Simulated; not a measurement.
# Sm2O12Mo2Ba4, r2SCAN: a self-consistent calculation at fixed positions

Program: an electronic-structure code (development build), plane waves with its own PAW datasets. The cell is a slab in vacuum. It was generated, and needn't be a real material.

## Input

Lengths are in Å, energies in eV and positions fractional. Keys for the starting density, mixing and convergence are left out.

```yaml
crystal:
  lattice:
    - [5.985176, 0.0, 0.0]
    - [2.981237, 5.226031, 0.0]
    - [0.0, 0.0, 19.844224]
  atoms:
    - { symbol: Sm, position: [0.298155, 0.292462, 0.14884], spin: 5.0 }
    - { symbol: Sm, position: [0.921169, 0.967283, 0.405357], spin: 5.0 }
    - { symbol: O, position: [0.64532, 0.101811, 0.084457], spin: 0.0 }
    - { symbol: O, position: [0.277337, 0.802947, 0.336945], spin: 0.0 }
    - { symbol: O, position: [0.914171, 0.4835, 0.224213], spin: 0.0 }
    - { symbol: O, position: [0.555356, 0.16863, 0.477393], spin: 0.0 }
    - { symbol: Mo, position: [0.949146, 0.955173, 0.029975], spin: 2.0 }
    - { symbol: Mo, position: [0.60218, 0.626952, 0.283164], spin: 2.0 }
    - { symbol: Ba, position: [0.629908, 0.600332, 0.095711], spin: 0.0 }
    - { symbol: Ba, position: [0.262067, 0.295922, 0.347068], spin: 0.0 }
    - { symbol: Ba, position: [0.929458, 0.965871, 0.22001], spin: 0.0 }
    - { symbol: Ba, position: [0.595725, 0.656908, 0.476267], spin: 0.0 }
    - { symbol: O, position: [0.120581, 0.124263, 0.087882], spin: 0.0 }
    - { symbol: O, position: [0.772397, 0.779834, 0.345391], spin: 0.0 }
    - { symbol: O, position: [0.45777, 0.957764, 0.214884], spin: 0.0 }
    - { symbol: O, position: [0.088723, 0.621076, 0.48194], spin: 0.0 }
    - { symbol: O, position: [0.470443, 0.447377, 0.2204], spin: 0.0 }
    - { symbol: O, position: [0.124765, 0.141232, 0.48542], spin: 0.0 }
    - { symbol: O, position: [0.093477, 0.663966, 0.086798], spin: 0.0 }
    - { symbol: O, position: [0.766699, 0.325989, 0.338887], spin: 0.0 }
kpoints:
  mp_grid: { grid: [4, 4, 1], shift: [0.5, 0.0, 0.0] }
magnetization:
  spin_polarized: true
scf:
  occupations: { method: fermi_dirac }
hamiltonian:
  pseudopotentials: { kind: paw }
  xc: r2scan
basis:
  ecutwfc: 500
```

## Result

- Free energy: -57146.6083 eV per cell, -2857.3304 eV per atom (its zero depends on the PAW datasets)
- Energy extrapolated to zero smearing: -57146.5190 eV per cell
- Valence electrons: 172
- k-points at the start of the run: 8
- Spin: collinear
- Total spin moment of the cell: about 12.0 μB

Electrons near each atom are the smooth valence density's integral over a sphere (radii in Å: Sm 1.40, O 0.95, Mo 1.40, Ba 1.40). The spheres may overlap, only waves up to 11 Å⁻¹ are summed, and the values aren't ionic charges. The spin moments are the program's own, from other spheres that don't overlap.

| Atom | Electrons | Spin moment, μB |
|---|---|---|
| Sm 1 | 13.98 | 4.91 |
| Sm 2 | 13.86 | 4.84 |
| O 3 | 5.73 | 0.03 |
| O 4 | 5.69 | -0.04 |
| O 5 | 5.68 | -0.02 |
| O 6 | 5.43 | -0.65 |
| Mo 7 | 12.86 | 1.25 |
| Mo 8 | 12.92 | 0.49 |
| Ba 9 | 7.32 | 0.01 |
| Ba 10 | 7.32 | 0.01 |
| Ba 11 | 7.33 | 0.01 |
| Ba 12 | 7.29 | 0.02 |
| O 13 | 5.66 | 0.01 |
| O 14 | 5.72 | -0.03 |
| O 15 | 5.68 | -0.02 |
| O 16 | 5.41 | -0.76 |
| O 17 | 5.71 | -0.01 |
| O 18 | 5.37 | -0.85 |
| O 19 | 5.72 | 0.04 |
| O 20 | 5.73 | -0.01 |

Long-wave Fourier components of the smooth valence density, as its integral over the cell times exp(-iG·r), in electrons:

| h k l | d, Å | Re | Im |
|---|---|---|---|
| 0 0 1 | 19.844 | -7.26 | -106 |
| 0 0 2 | 9.922 | 3.35 | -2.81 |
| 0 0 3 | 6.615 | -8.02 | -31.7 |
| 0 1 0 | 5.226 | 10.4 | 2.56 |
| 1 0 0 | 5.199 | 7.75 | 6.95 |
| 1 1 0 | 5.189 | 6.34 | 7.38 |
| 0 1 1 | 5.054 | 4.33 | -4.18 |
| 0 1 -1 | 5.054 | 1.98 | -8.36 |
| 1 0 1 | 5.029 | 7.70 | -1.72 |
| 1 0 -1 | 5.029 | -1.39 | -9.82 |
| 1 1 1 | 5.020 | -1.54 | 7.28 |
| 1 1 -1 | 5.020 | 1.37 | 6.64 |
| 0 0 4 | 4.961 | 3.19 | -8.00 |
| 0 1 2 | 4.624 | 7.43 | 3.46 |

This state isn't known to be the ground state. An open f shell has many self-consistent states, and a run often ends in a higher one.
